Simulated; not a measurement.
# Tl2K2O2, BLYP: a self-consistent calculation at fixed positions

Program: an electronic-structure code (development build), plane waves with its own PAW datasets. The cell is strained, with displaced atoms. It was generated, and needn't be a real material. It carries a charge of +2 e.

## Input

Lengths are in Å, energies in eV and positions fractional. Keys for the starting density, mixing and convergence are left out.

```yaml
crystal:
  lattice:
    - [0.015017, 3.720741, -0.001065]
    - [6.482623, -1.833683, 0.0366]
    - [1.766834, 0.009177, -5.992366]
  atoms:
    - { symbol: Tl, position: [0.368738, 0.728099, 0.869248] }
    - { symbol: Tl, position: [0.647255, 0.238561, 0.157366] }
    - { symbol: K, position: [0.162957, 0.272949, 0.662506] }
    - { symbol: K, position: [0.833131, 0.765552, 0.3666] }
    - { symbol: O, position: [0.714746, 0.466677, 0.778449] }
    - { symbol: O, position: [0.309827, 0.51408, 0.242545] }
kpoints:
  mp_grid: { grid: [5, 3, 3], shift: [0.5, 0.5, 0.0] }
magnetization:
  spin_polarized: false
scf:
  occupations: { method: fermi_dirac, width: 0.0127 }
  lower_state_search: "off"
hamiltonian:
  pseudopotentials: { kind: paw }
  xc: blyp
total_charge: 2
basis:
  ecutwfc: 420
```

## Result

- Free energy: -27181.3784 eV per cell, -4530.2297 eV per atom (its zero depends on the PAW datasets)
- Energy extrapolated to zero smearing: -27181.3763 eV per cell
- Valence electrons: 54
- k-points at the start of the run: 23
- Spin: not polarised

Electrons near each atom are the smooth valence density's integral over a sphere (radii in Å: Tl 1.40, K 1.40, O 0.95). The spheres may overlap, only waves up to 11 Å⁻¹ are summed, and the values aren't ionic charges.

| Atom | Electrons |
|---|---|
| Tl 1 | 10.99 |
| Tl 2 | 11.01 |
| K 3 | 7.87 |
| K 4 | 7.82 |
| O 5 | 5.37 |
| O 6 | 5.35 |

Long-wave Fourier components of the smooth valence density, as the integral over the cell of the density times exp(-iG·r), in electrons:

| h k l | d, Å | Re | Im |
|---|---|---|---|
| 0 1 0 | 6.235 | -12.4 | -0.75 |
| 0 0 1 | 6.002 | 5.50 | -0.38 |
| 0 1 1 | 5.087 | -4.49 | -2.77 |
| 0 1 -1 | 3.826 | 0.67 | 2.43 |
| 1 0 0 | 3.573 | -7.31 | 0.86 |
| 1 -1 0 | 3.558 | -0.71 | 2.95 |
| 1 0 1 | 3.184 | -1.90 | 0.58 |
| 1 -1 -1 | 3.172 | -8.85 | 0.34 |
| 0 2 1 | 3.147 | -4.29 | -3.11 |
| 0 2 0 | 3.118 | -15.4 | 0.56 |
| 0 1 2 | 3.056 | -14.0 | 3.14 |
| 0 0 2 | 3.001 | -14.8 | 2.21 |
| 1 0 -1 | 2.967 | -15.5 | -1.59 |
| 1 -1 1 | 2.960 | -13.7 | 1.01 |

This state isn't known to be the ground state.
